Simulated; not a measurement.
# Se8P2Ag5, a composed functional: a self-consistent calculation at fixed positions

Program: an electronic-structure code (development build), plane waves with its own PAW datasets. The cell is a crystal's, with a point defect. It was generated, and needn't be a real material.

## Input

Lengths are in Å, energies in eV and positions fractional. Keys for the starting density, mixing and convergence are left out.

```yaml
crystal:
  lattice:
    - [7.541613, 0.093458, 0.021684]
    - [0.08095, 6.618876, 0.0079]
    - [0.01799, 0.007566, 6.362817]
  atoms:
    - { symbol: Se, position: [0.501675, 0.354904, 0.123882] }
    - { symbol: Se, position: [0.004741, 0.637916, 0.640798] }
    - { symbol: Se, position: [0.263023, 0.116755, 0.619189] }
    - { symbol: Se, position: [0.248618, 0.852105, 0.145893] }
    - { symbol: Se, position: [0.753667, 0.113002, 0.631834] }
    - { symbol: Se, position: [0.748586, 0.892556, 0.1396] }
    - { symbol: P, position: [0.506331, 0.664385, 0.982876] }
    - { symbol: P, position: [0.02185, 0.336895, 0.502523] }
    - { symbol: Ag, position: [0.511296, 0.329824, 0.49051] }
    - { symbol: Ag, position: [0.997939, 0.64723, 0.981823] }
    - { symbol: Se, position: [0.50341, 0.674139, 0.647267] }
    - { symbol: Se, position: [0.984522, 0.327754, 0.149531] }
    - { symbol: Ag, position: [0.248383, 0.828355, 0.471378] }
    - { symbol: Ag, position: [0.765706, 0.157379, 0.966231] }
    - { symbol: Ag, position: [0.76718, 0.799957, 0.47204] }
kpoints:
  mp_grid: { grid: [3, 3, 3], shift: [0.0, 0.5, 0.5] }
magnetization:
  spin_polarized: false
scf:
  occupations: { method: fermi_dirac }
  lower_state_search: "off"
hamiltonian:
  pseudopotentials: { kind: paw }
  xc: { exchange: { rpbe: 0.58, rpw86: 0.42 }, correlation: lyp }
basis:
  ecutwfc: 420
```

## Result

- Free energy: -83465.1403 eV per cell, -5564.3427 eV per atom (its zero depends on the PAW datasets)
- Energy extrapolated to zero smearing: -83465.0555 eV per cell
- Valence electrons: 233
- k-points at the start of the run: 14
- Spin: not polarised

Electrons near each atom are the smooth valence density's integral over a sphere (radii in Å: Se 1.40, P 1.39, Ag 1.40). The spheres may overlap, only waves up to 11 Å⁻¹ are summed, and the values aren't ionic charges.

| Atom | Electrons |
|---|---|
| Se 1 | 15.24 |
| Se 2 | 15.71 |
| Se 3 | 15.39 |
| Se 4 | 15.47 |
| Se 5 | 15.54 |
| Se 6 | 15.75 |
| P 7 | 4.76 |
| P 8 | 4.68 |
| Ag 9 | 18.37 |
| Ag 10 | 18.51 |
| Se 11 | 15.47 |
| Se 12 | 15.33 |
| Ag 13 | 18.98 |
| Ag 14 | 18.98 |
| Ag 15 | 18.71 |

Long-wave Fourier components of the smooth valence density, as its integral over the cell times exp(-iG·r), in electrons:

| h k l | d, Å | Re | Im |
|---|---|---|---|
| 1 0 0 | 7.540 | 2.85 | 19.9 |
| 0 1 0 | 6.617 | 10.3 | 16.9 |
| 0 0 1 | 6.363 | -18.3 | -2.32 |
| 1 1 0 | 5.035 | 14.5 | 27.2 |
| 1 -1 0 | 4.914 | -17.7 | -11.7 |
| 1 0 1 | 4.876 | 20.2 | 17.5 |
| 1 0 -1 | 4.849 | 26.8 | 17.0 |
| 0 1 1 | 4.592 | -9.82 | -15.4 |
| 0 1 -1 | 4.581 | -6.93 | -11.3 |
| 1 1 1 | 3.959 | 3.11 | 5.04 |
| 1 1 -1 | 3.938 | 7.95 | 12.6 |
| 1 -1 1 | 3.893 | -24.6 | 11.2 |
| 1 -1 -1 | 3.885 | -21.8 | 19.0 |
| 2 0 0 | 3.770 | -9.40 | 6.10 |

This state isn't known to be the ground state.
